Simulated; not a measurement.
# FeF6Rb2K, a composed functional: a self-consistent calculation at fixed positions

Program: an electronic-structure code (development build), plane waves with its own PAW datasets. The cell is a known structure type with other elements put in, at an estimated volume. It was generated, and needn't be a real material.

## Input

Lengths are in Å, energies in eV and positions fractional. Keys for the starting density, mixing and convergence are left out.

```yaml
crystal:
  lattice:
    - [0.0, 4.331216, 4.331216]
    - [4.331216, 0.0, 4.331216]
    - [4.331216, 4.331216, 0.0]
  atoms:
    - { symbol: Fe, position: [0.0, 0.0, 0.0] }
    - { symbol: F, position: [0.7716, 0.2284, 0.2284] }
    - { symbol: F, position: [0.2284, 0.7716, 0.2284] }
    - { symbol: F, position: [0.2284, 0.7716, 0.7716] }
    - { symbol: F, position: [0.7716, 0.2284, 0.7716] }
    - { symbol: F, position: [0.2284, 0.2284, 0.7716] }
    - { symbol: F, position: [0.7716, 0.7716, 0.2284] }
    - { symbol: Rb, position: [0.25, 0.25, 0.25] }
    - { symbol: Rb, position: [0.75, 0.75, 0.75] }
    - { symbol: K, position: [0.5, 0.5, 0.5] }
kpoints:
  mp_grid: { grid: [2, 2, 2], shift: [0, 0, 0] }
magnetization:
  spin_polarized: false
scf:
  occupations: { method: fermi_dirac }
hamiltonian:
  pseudopotentials: { kind: paw }
  xc:
    exchange: pbe
    correlation: pbe
    exx: { coeff: 0.463, omega: 0.227 }
basis:
  ecutwfc: 420
```

## Result

The hybrid ran on the mesh above. Its free energy and density were then corrected to a 4×4×4 mesh, by adding the change that a PBE run showed between the two meshes.

- Free energy: -17415.4805 eV per cell, -1741.5481 eV per atom (its zero depends on the PAW datasets)
- Valence electrons: 85
- k-points at the start of the run: 3
- Spin: not polarised

Electrons near each atom are the smooth valence density's integral over a sphere (radii in Å: Fe 1.40, F 0.96, Rb 1.40, K 1.40). The spheres may overlap, only waves up to 11 Å⁻¹ are summed, and the values aren't ionic charges.

| Atom | Electrons |
|---|---|
| Fe 1 | 15.82 |
| F 2 | 6.76 |
| F 3 | 6.76 |
| F 4 | 6.76 |
| F 5 | 6.76 |
| F 6 | 6.76 |
| F 7 | 6.76 |
| Rb 8 | 7.46 |
| Rb 9 | 7.46 |
| K 10 | 8.05 |

Long-wave Fourier components of the smooth valence density, as its integral over the cell times exp(-iG·r), in electrons:

| h k l | d, Å | Re | Im |
|---|---|---|---|
| 0 0 1 | 5.001 | 11.9 | 0.00 |
| 0 1 0 | 5.001 | 11.9 | 0.00 |
| 1 0 0 | 5.001 | 11.9 | 0.00 |
| 1 1 1 | 5.001 | 11.9 | 0.00 |
| 0 1 1 | 4.331 | 20.9 | 0.00 |
| 1 0 1 | 4.331 | 20.9 | 0.00 |
| 1 1 0 | 4.331 | 20.9 | 0.00 |
| 0 1 -1 | 3.063 | 14.6 | 0.00 |
| 1 0 -1 | 3.063 | 14.6 | 0.00 |
| 1 1 2 | 3.063 | 14.6 | 0.00 |
| 1 2 1 | 3.063 | 14.6 | 0.00 |
| 1 -1 0 | 3.063 | 14.6 | 0.00 |
| 2 1 1 | 3.063 | 14.6 | 0.00 |
| 0 1 2 | 2.612 | 4.55 | 0.00 |

This state isn't known to be the ground state.
